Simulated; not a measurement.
# Mn3O8Cd2, a composed functional: a self-consistent calculation at fixed positions

Program: an electronic-structure code (development build), plane waves with its own PAW datasets. The cell is strained, with displaced atoms. It was generated, and needn't be a real material.

## Input

Lengths are in Å, energies in eV and positions fractional. Keys for the starting density, mixing and convergence are left out.

```yaml
crystal:
  lattice:
    - [-0.041473, 5.782302, 0.137442]
    - [5.500671, -2.929732, -0.152657]
    - [1.742824, -0.121772, -4.815419]
  atoms:
    - { symbol: Mn, position: [0.294504, 0.034485, 0.986677] }
    - { symbol: Mn, position: [0.764973, 0.027219, 0.989348] }
    - { symbol: O, position: [0.092553, 0.160647, 0.106975] }
    - { symbol: O, position: [0.905219, 0.816522, 0.881979] }
    - { symbol: Mn, position: [0.986015, 0.994439, 0.503856] }
    - { symbol: O, position: [0.336958, 0.191521, 0.626473] }
    - { symbol: O, position: [0.155397, 0.805569, 0.36404] }
    - { symbol: O, position: [0.671056, 0.820516, 0.385762] }
    - { symbol: O, position: [0.863829, 0.184952, 0.614233] }
    - { symbol: Cd, position: [0.727029, 0.433205, 0.364244] }
    - { symbol: Cd, position: [0.272707, 0.549351, 0.665785] }
    - { symbol: O, position: [0.604017, 0.199848, 0.044959] }
    - { symbol: O, position: [0.3829, 0.77878, 0.918704] }
kpoints:
  mp_grid: { grid: [4, 4, 4], shift: [0.5, 0.5, 0.5] }
magnetization:
  spin_polarized: false
scf:
  occupations: { method: fermi_dirac, width: 0.0512 }
  lower_state_search: "off"
hamiltonian:
  pseudopotentials: { kind: paw }
  xc: { exchange: { b88: 0.21, rpw86: 0.79 }, correlation: pbe }
basis:
  ecutwfc: 420
```

## Result

- Free energy: -32922.2777 eV per cell, -2532.4829 eV per atom (its zero depends on the PAW datasets)
- Energy extrapolated to zero smearing: -32922.2066 eV per cell
- Valence electrons: 133
- k-points at the start of the run: 32
- Spin: not polarised

Electrons near each atom are the smooth valence density's integral over a sphere (radii in Å: Mn 1.40, O 0.95, Cd 1.40). The spheres may overlap, only waves up to 11 Å⁻¹ are summed, and the values aren't ionic charges.

| Atom | Electrons |
|---|---|
| Mn 1 | 16.52 |
| Mn 2 | 15.95 |
| O 3 | 5.74 |
| O 4 | 5.64 |
| Mn 5 | 15.81 |
| O 6 | 5.73 |
| O 7 | 5.63 |
| O 8 | 5.67 |
| O 9 | 5.75 |
| Cd 10 | 18.64 |
| Cd 11 | 18.73 |
| O 12 | 5.79 |
| O 13 | 5.57 |

Long-wave Fourier components of the smooth valence density, as its integral over the cell times exp(-iG·r), in electrons:

| h k l | d, Å | Re | Im |
|---|---|---|---|
| 0 1 0 | 5.124 | 22.3 | -5.52 |
| 1 0 0 | 5.039 | 7.40 | 0.94 |
| 1 -1 0 | 5.027 | 5.20 | 1.32 |
| 0 0 1 | 4.784 | -4.31 | 5.25 |
| 0 1 1 | 4.350 | 24.2 | -3.64 |
| 1 -1 -1 | 3.909 | 13.2 | -1.27 |
| 1 0 1 | 3.728 | 11.2 | -4.30 |
| 1 0 -1 | 3.259 | -33.6 | -2.32 |
| 1 -1 1 | 3.145 | -31.2 | 1.36 |
| 0 1 -1 | 3.006 | 28.9 | -2.37 |
| 1 -2 -1 | 2.976 | -37.3 | -1.82 |
| 1 1 0 | 2.944 | 23.4 | 3.50 |
| 1 -2 0 | 2.937 | 26.8 | -0.37 |
| 1 1 1 | 2.898 | -36.6 | 0.65 |

This state isn't known to be the ground state.
